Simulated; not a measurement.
# CeAs, PBE: a self-consistent calculation at fixed positions

Program: an electronic-structure code (development build), plane waves with its own PAW datasets. The cell is a slab in vacuum. It was generated, and needn't be a real material.

## Input

Lengths are in Å, energies in eV and positions fractional. Keys for the starting density, mixing and convergence are left out.

```yaml
crystal:
  lattice:
    - [4.25734, 0.0, 0.0]
    - [2.178807, 3.713545, 0.0]
    - [0.0, 0.0, 10.525417]
  atoms:
    - { symbol: Ce, position: [0.079335, 0.055551, 0.067439] }
    - { symbol: As, position: [0.738643, 0.753387, 0.241616] }
kpoints:
  mp_grid: { grid: [5, 5, 1], shift: [0.0, 0.0, 0.0] }
magnetization:
  spin_polarized: false
scf:
  occupations: { method: fermi_dirac }
  lower_state_search: "off"
hamiltonian:
  pseudopotentials: { kind: paw }
  xc: pbe
basis:
  ecutwfc: 420
```

## Result

- Free energy: -11431.1622 eV per cell, -5715.5811 eV per atom (its zero depends on the PAW datasets)
- Energy extrapolated to zero smearing: -11431.0082 eV per cell
- Valence electrons: 27
- k-points at the start of the run: 13
- Spin: not polarised

Electrons near each atom are the smooth valence density's integral over a sphere (radii in Å: Ce 1.40, As 1.40). The spheres may overlap, only waves up to 11 Å⁻¹ are summed, and the values aren't ionic charges.

| Atom | Electrons |
|---|---|
| Ce 1 | 9.26 |
| As 2 | 13.82 |

Long-wave Fourier components of the smooth valence density, as its integral over the cell times exp(-iG·r), in electrons:

| h k l | d, Å | Re | Im |
|---|---|---|---|
| 0 0 1 | 10.525 | 10.6 | -19.1 |
| 0 0 2 | 5.263 | -7.44 | -7.88 |
| 1 1 0 | 3.715 | -7.36 | -5.14 |
| 0 1 0 | 3.713 | 5.98 | 9.33 |
| 1 0 0 | 3.672 | 4.47 | 8.44 |
| 0 0 3 | 3.509 | -0.19 | 5.19 |
| 1 1 1 | 3.503 | 0.42 | 5.50 |
| 1 1 -1 | 3.503 | 5.07 | -13.4 |
| 0 1 1 | 3.502 | 15.1 | -3.58 |
| 0 1 -1 | 3.502 | -5.30 | 1.38 |
| 1 0 1 | 3.467 | 14.3 | -3.04 |
| 1 0 -1 | 3.467 | -5.34 | -0.50 |
| 1 1 2 | 3.035 | 9.33 | -3.01 |
| 1 1 -2 | 3.035 | 14.8 | -0.73 |

This state isn't known to be the ground state.
